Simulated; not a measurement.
# CsCdCl3, PBE: a self-consistent calculation at fixed positions

Program: an electronic-structure code (development build), plane waves with its own PAW datasets. The cell matches entry 1010123 of the Crystallography Open Database, at 1.025 times its volume per atom.

## Input

Lengths are in Å, energies in eV and positions fractional. Keys for the starting density, mixing and convergence are left out.

```yaml
crystal:
  lattice:
    - [5.24229, 0.0, 0.0]
    - [0.0, 5.24229, 0.0]
    - [0.0, 0.0, 5.24229]
  atoms:
    - { symbol: Cs, position: [0.0, 0.0, 0.0] }
    - { symbol: Cd, position: [0.5, 0.5, 0.5] }
    - { symbol: Cl, position: [0.0, 0.5, 0.5] }
    - { symbol: Cl, position: [0.5, 0.0, 0.5] }
    - { symbol: Cl, position: [0.5, 0.5, 0.0] }
kpoints:
  mp_grid: { grid: [4, 4, 4], shift: [0.5, 0.5, 0.5] }
magnetization:
  spin_polarized: false
scf:
  occupations: { method: cold, width: 0.2588 }
  lower_state_search: "off"
hamiltonian:
  pseudopotentials: { kind: paw }
  xc: pbe
basis:
  ecutwfc: 420
```

## Result

- Free energy: -17171.1326 eV per cell, -3434.2265 eV per atom (its zero depends on the PAW datasets)
- Energy extrapolated to zero smearing: -17171.1326 eV per cell
- Valence electrons: 50
- k-points at the start of the run: 4
- Spin: not polarised

Electrons near each atom are the smooth valence density's integral over a sphere (radii in Å: Cs 1.40, Cd 1.40, Cl 1.28). The spheres may overlap, only waves up to 11 Å⁻¹ are summed, and the values aren't ionic charges.

| Atom | Electrons |
|---|---|
| Cs 1 | 6.68 |
| Cd 2 | 18.59 |
| Cl 3 | 6.23 |
| Cl 4 | 6.23 |
| Cl 5 | 6.23 |

Long-wave Fourier components of the smooth valence density, as its integral over the cell times exp(-iG·r), in electrons:

| h k l | d, Å | Re | Im |
|---|---|---|---|
| 0 0 1 | 5.242 | -16.7 | 0.00 |
| 0 1 0 | 5.242 | -16.7 | 0.00 |
| 1 0 0 | 5.242 | -16.7 | 0.00 |
| 0 1 1 | 3.707 | 14.8 | 0.00 |
| 0 1 -1 | 3.707 | 14.8 | 0.00 |
| 1 0 1 | 3.707 | 14.8 | 0.00 |
| 1 0 -1 | 3.707 | 14.8 | 0.00 |
| 1 1 0 | 3.707 | 14.8 | 0.00 |
| 1 -1 0 | 3.707 | 14.8 | 0.00 |
| 1 1 1 | 3.027 | 0.28 | 0.00 |
| 1 1 -1 | 3.027 | 0.28 | 0.00 |
| 1 -1 1 | 3.027 | 0.28 | 0.00 |
| 1 -1 -1 | 3.027 | 0.28 | 0.00 |
| 0 0 2 | 2.621 | 22.8 | 0.00 |

This state isn't known to be the ground state.
